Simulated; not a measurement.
# W4Hf2, ωPBEh: a self-consistent calculation at fixed positions

Program: an electronic-structure code (development build), plane waves with its own PAW datasets. The cell matches entry 1538107 of the Crystallography Open Database, at 1.014 times its volume per atom.

## Input

Lengths are in Å, energies in eV and positions fractional. Keys for the starting density, mixing and convergence are left out.

```yaml
crystal:
  lattice:
    - [0.0, 3.81745796, 3.81745796]
    - [3.81745796, 0.0, 3.81745796]
    - [3.81745796, 3.81745796, 0.0]
  atoms:
    - { symbol: W, position: [0.625, 0.625, 0.625] }
    - { symbol: W, position: [0.125, 0.625, 0.625] }
    - { symbol: W, position: [0.625, 0.625, 0.125] }
    - { symbol: W, position: [0.625, 0.125, 0.625] }
    - { symbol: Hf, position: [0.0, 0.0, 0.0] }
    - { symbol: Hf, position: [0.25, 0.25, 0.25] }
kpoints:
  mp_grid: { grid: [2, 2, 2], shift: [0, 0, 0] }
magnetization:
  spin_polarized: false
scf:
  occupations: { method: methfessel_paxton, width: 0.0261 }
hamiltonian:
  pseudopotentials: { kind: paw }
  xc: wpbeh
basis:
  ecutwfc: 420
```

## Result

The hybrid ran on the mesh above. Its free energy and density were then corrected to a 4×4×4 mesh, by adding the change that a PBE run showed between the two meshes.

- Free energy: -72928.5553 eV per cell, -12154.7592 eV per atom (its zero depends on the PAW datasets)
- Valence electrons: 108
- k-points at the start of the run: 3
- Spin: not polarised

Electrons near each atom are the smooth valence density's integral over a sphere (radii in Å: W 1.40, Hf 1.40). The spheres may overlap, only waves up to 11 Å⁻¹ are summed, and the values aren't ionic charges.

| Atom | Electrons |
|---|---|
| W 1 | 12.62 |
| W 2 | 12.62 |
| W 3 | 12.62 |
| W 4 | 12.62 |
| Hf 5 | 23.83 |
| Hf 6 | 23.83 |

Long-wave Fourier components of the smooth valence density, as its integral over the cell times exp(-iG·r), in electrons:

| h k l | d, Å | Re | Im |
|---|---|---|---|
| 0 0 1 | 4.408 | 6.71 | -6.71 |
| 0 1 0 | 4.408 | 6.71 | -6.71 |
| 1 0 0 | 4.408 | 6.71 | -6.71 |
| 1 1 1 | 4.408 | 6.71 | 6.71 |
| 0 1 -1 | 2.699 | 32.1 | 0.00 |
| 1 0 -1 | 2.699 | 32.1 | 0.00 |
| 1 1 2 | 2.699 | 32.1 | 0.00 |
| 1 2 1 | 2.699 | 32.1 | 0.00 |
| 1 -1 0 | 2.699 | 32.1 | 0.00 |
| 2 1 1 | 2.699 | 32.1 | 0.00 |
| 0 1 2 | 2.302 | 21.0 | 21.0 |
| 0 2 1 | 2.302 | 21.0 | 21.0 |
| 1 0 2 | 2.302 | 21.0 | 21.0 |
| 1 1 -1 | 2.302 | 21.0 | -21.0 |

This state isn't known to be the ground state.
